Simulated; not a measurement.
# Ru4Hf4, revPBE +U: a self-consistent calculation at fixed positions

Program: an electronic-structure code (development build), plane waves with its own PAW datasets. The cell is a crystal's, with a point defect. It was generated, and needn't be a real material.

## Input

Lengths are in Å, energies in eV and positions fractional. Keys for the starting density, mixing and convergence are left out.

```yaml
crystal:
  lattice:
    - [3.249553, 0.002887, -3.34437]
    - [-0.020123, 6.491572, -0.025897]
    - [3.222253, -0.02301, 3.31707]
  atoms:
    - { symbol: Ru, position: [0.027501, 0.245885, 0.495942] }
    - { symbol: Hf, position: [0.013435, 0.761587, 0.496085] }
    - { symbol: Ru, position: [0.491674, 0.248665, 0.993164] }
    - { symbol: Ru, position: [0.500692, 0.739384, 0.968917] }
    - { symbol: Hf, position: [0.001988, 0.005078, 0.019899] }
    - { symbol: Hf, position: [0.005056, 0.502623, 0.008678] }
    - { symbol: Ru, position: [0.487348, 0.996468, 0.497109] }
    - { symbol: Hf, position: [0.517571, 0.50974, 0.498457] }
kpoints:
  mp_grid: { grid: [4, 3, 4], shift: [0.5, 0.5, 0.5] }
magnetization:
  spin_polarized: false
scf:
  occupations: { method: fermi_dirac }
  lower_state_search: "off"
hamiltonian:
  pseudopotentials: { kind: paw }
  xc: revpbe
  hubbard:
    projectors: all-electron-ortho-atomic
    sites: [{ species: Ru, l: d, u_eff: 1.42 }]
basis:
  ecutwfc: 420
```

## Result

- Free energy: -86452.5427 eV per cell, -10806.5678 eV per atom (its zero depends on the PAW datasets)
- Energy extrapolated to zero smearing: -86452.4202 eV per cell
- Valence electrons: 168
- k-points at the start of the run: 24
- Spin: not polarised

Electrons near each atom are the smooth valence density's integral over a sphere (radii in Å: Ru 1.40, Hf 1.40). The spheres may overlap, only waves up to 11 Å⁻¹ are summed, and the values aren't ionic charges.

| Atom | Electrons |
|---|---|
| Ru 1 | 15.18 |
| Hf 2 | 24.37 |
| Ru 3 | 15.13 |
| Ru 4 | 15.23 |
| Hf 5 | 24.13 |
| Hf 6 | 24.17 |
| Ru 7 | 15.07 |
| Hf 8 | 24.15 |

Eigenvalues of the Hubbard occupation matrices (for one spin):

- Ru 1 4d: 0.64 0.65 0.78 0.81 0.82
- Ru 3 4d: 0.63 0.64 0.79 0.82 0.85
- Ru 4 4d: 0.64 0.65 0.77 0.80 0.82
- Ru 7 4d: 0.67 0.71 0.73 0.75 0.77

Long-wave Fourier components of the smooth valence density, as its integral over the cell times exp(-iG·r), in electrons:

| h k l | d, Å | Re | Im |
|---|---|---|---|
| 0 1 0 | 6.491 | -7.99 | 10.6 |
| 1 0 0 | 4.661 | 17.4 | -4.27 |
| 0 0 1 | 4.622 | -0.47 | -2.12 |
| 1 1 0 | 3.788 | 9.51 | 3.68 |
| 1 -1 0 | 3.784 | 11.7 | -9.48 |
| 0 1 -1 | 3.783 | 7.28 | -8.65 |
| 0 1 1 | 3.748 | 4.07 | -11.8 |
| 1 0 -1 | 3.331 | 16.1 | 7.08 |
| 0 2 0 | 3.246 | 15.8 | -2.95 |
| 1 0 1 | 3.236 | 15.7 | -5.27 |
| 1 1 -1 | 2.973 | -10.4 | -2.22 |
| 1 -1 -1 | 2.954 | -6.74 | 10.7 |
| 1 -1 1 | 2.903 | -9.84 | 8.48 |
| 1 1 1 | 2.889 | -7.31 | -4.51 |

This state isn't known to be the ground state.
